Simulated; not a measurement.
# K2PtS2, PBE: a self-consistent calculation at fixed positions

Program: an electronic-structure code (development build), plane waves with its own PAW datasets. The cell matches entry 1534323 of the Crystallography Open Database, at 1.029 times its volume per atom.

## Input

Lengths are in Å, energies in eV and positions fractional. Keys for the starting density, mixing and convergence are left out.

```yaml
crystal:
  lattice:
    - [0.0, 0.0, 3.624781]
    - [4.73039, -3.574297, 1.81239]
    - [4.73039, 3.574297, -1.81239]
  atoms:
    - { symbol: K, position: [0.5, 0.692, 0.692] }
    - { symbol: K, position: [0.5, 0.308, 0.308] }
    - { symbol: Pt, position: [0.0, 0.0, 0.0] }
    - { symbol: S, position: [0.716, 0.784, 0.216] }
    - { symbol: S, position: [0.284, 0.216, 0.784] }
kpoints:
  mp_grid: { grid: [6, 3, 3], shift: [0.5, 0.5, 0.5] }
magnetization:
  spin_polarized: false
scf:
  occupations: { method: gaussian, width: 0.0287 }
  lower_state_search: "off"
hamiltonian:
  pseudopotentials: { kind: paw }
  xc: pbe
basis:
  ecutwfc: 420
```

## Result

- Free energy: -17407.4643 eV per cell, -3481.4929 eV per atom (its zero depends on the PAW datasets)
- Energy extrapolated to zero smearing: -17407.4643 eV per cell
- Valence electrons: 48
- k-points at the start of the run: 18
- Spin: not polarised

Electrons near each atom are the smooth valence density's integral over a sphere (radii in Å: K 1.40, Pt 1.40, S 1.32). The spheres may overlap, only waves up to 11 Å⁻¹ are summed, and the values aren't ionic charges.

| Atom | Electrons |
|---|---|
| K 1 | 7.85 |
| K 2 | 7.85 |
| Pt 3 | 17.13 |
| S 4 | 5.43 |
| S 5 | 5.43 |

Long-wave Fourier components of the smooth valence density, as its integral over the cell times exp(-iG·r), in electrons:

| h k l | d, Å | Re | Im |
|---|---|---|---|
| 0 0 1 | 5.704 | 12.3 | 0.00 |
| 0 1 0 | 5.704 | 12.3 | 0.00 |
| 0 1 1 | 4.730 | 13.1 | 0.00 |
| 0 1 -1 | 3.574 | 17.8 | 0.00 |
| 1 0 -1 | 3.385 | 9.53 | 0.00 |
| 1 1 0 | 3.385 | 9.53 | 0.00 |
| 1 0 0 | 3.233 | -0.32 | 0.00 |
| 1 1 -1 | 3.233 | -0.32 | 0.00 |
| 0 1 2 | 2.885 | 19.9 | 0.00 |
| 0 2 1 | 2.885 | 19.9 | 0.00 |
| 0 0 2 | 2.852 | -1.22 | 0.00 |
| 0 2 0 | 2.852 | -1.22 | 0.00 |
| 1 0 -2 | 2.669 | 15.6 | 0.00 |
| 1 1 1 | 2.669 | 15.6 | 0.00 |

This state isn't known to be the ground state.
